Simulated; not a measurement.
# F6KC2Bi, a composed functional: a self-consistent calculation at fixed positions

Program: an electronic-structure code (development build), plane waves with its own PAW datasets. The cell is a known structure type with other elements put in, then strained and with its atoms displaced. It was generated, and needn't be a real material.

## Input

Lengths are in Å, energies in eV and positions fractional. Keys for the starting density, mixing and convergence are left out.

```yaml
crystal:
  lattice:
    - [0.015479, 4.106177, 4.067635]
    - [3.978159, 0.026986, 4.056127]
    - [4.012822, 4.129333, -0.007677]
  atoms:
    - { symbol: F, position: [0.784231, 0.230745, 0.232694] }
    - { symbol: F, position: [0.270288, 0.759786, 0.207736] }
    - { symbol: F, position: [0.246922, 0.751812, 0.748957] }
    - { symbol: F, position: [0.782278, 0.228888, 0.75146] }
    - { symbol: F, position: [0.235919, 0.20502, 0.778975] }
    - { symbol: F, position: [0.773818, 0.76064, 0.226351] }
    - { symbol: K, position: [0.500559, 0.513368, 0.485488] }
    - { symbol: C, position: [0.241665, 0.258835, 0.268186] }
    - { symbol: C, position: [0.721174, 0.749299, 0.78492] }
    - { symbol: Bi, position: [0.998468, 0.984167, 0.026077] }
kpoints:
  mp_grid: { grid: [4, 4, 4], shift: [0.0, 0.5, 0.0] }
magnetization:
  spin_polarized: false
scf:
  occupations: { method: gaussian, width: 0.047 }
  lower_state_search: "off"
hamiltonian:
  pseudopotentials: { kind: paw }
  xc: { exchange: { pbe: 0.39, rpw86: 0.61 }, correlation: pbe }
basis:
  ecutwfc: 420
```

## Result

- Free energy: -19357.5166 eV per cell, -1935.7517 eV per atom (its zero depends on the PAW datasets)
- Energy extrapolated to zero smearing: -19357.5083 eV per cell
- Valence electrons: 74
- k-points at the start of the run: 32
- Spin: not polarised

Electrons near each atom are the smooth valence density's integral over a sphere (radii in Å: F 0.96, K 1.40, C 1.06, Bi 1.40). The spheres may overlap, only waves up to 11 Å⁻¹ are summed, and the values aren't ionic charges.

| Atom | Electrons |
|---|---|
| F 1 | 6.85 |
| F 2 | 6.81 |
| F 3 | 6.75 |
| F 4 | 6.71 |
| F 5 | 6.79 |
| F 6 | 6.83 |
| K 7 | 8.50 |
| C 8 | 2.89 |
| C 9 | 2.89 |
| Bi 10 | 14.26 |

Long-wave Fourier components of the smooth valence density, as its integral over the cell times exp(-iG·r), in electrons:

| h k l | d, Å | Re | Im |
|---|---|---|---|
| 0 0 1 | 4.704 | 8.57 | -2.13 |
| 1 1 1 | 4.692 | 6.75 | -0.48 |
| 1 0 0 | 4.668 | 6.96 | -0.21 |
| 0 1 0 | 4.650 | 7.93 | 1.94 |
| 1 0 1 | 4.104 | 23.1 | -1.31 |
| 1 1 0 | 4.066 | 23.4 | -3.00 |
| 0 1 1 | 3.987 | 22.8 | 2.21 |
| 2 1 1 | 2.890 | 6.08 | 0.40 |
| 0 1 -1 | 2.887 | 6.30 | 1.31 |
| 1 1 2 | 2.878 | 5.61 | -3.70 |
| 1 0 -1 | 2.854 | 5.46 | 0.59 |
| 1 -1 0 | 2.842 | 5.84 | 2.49 |
| 1 2 1 | 2.840 | 6.04 | -2.49 |
| 1 0 2 | 2.475 | 0.65 | -3.02 |

This state isn't known to be the ground state.
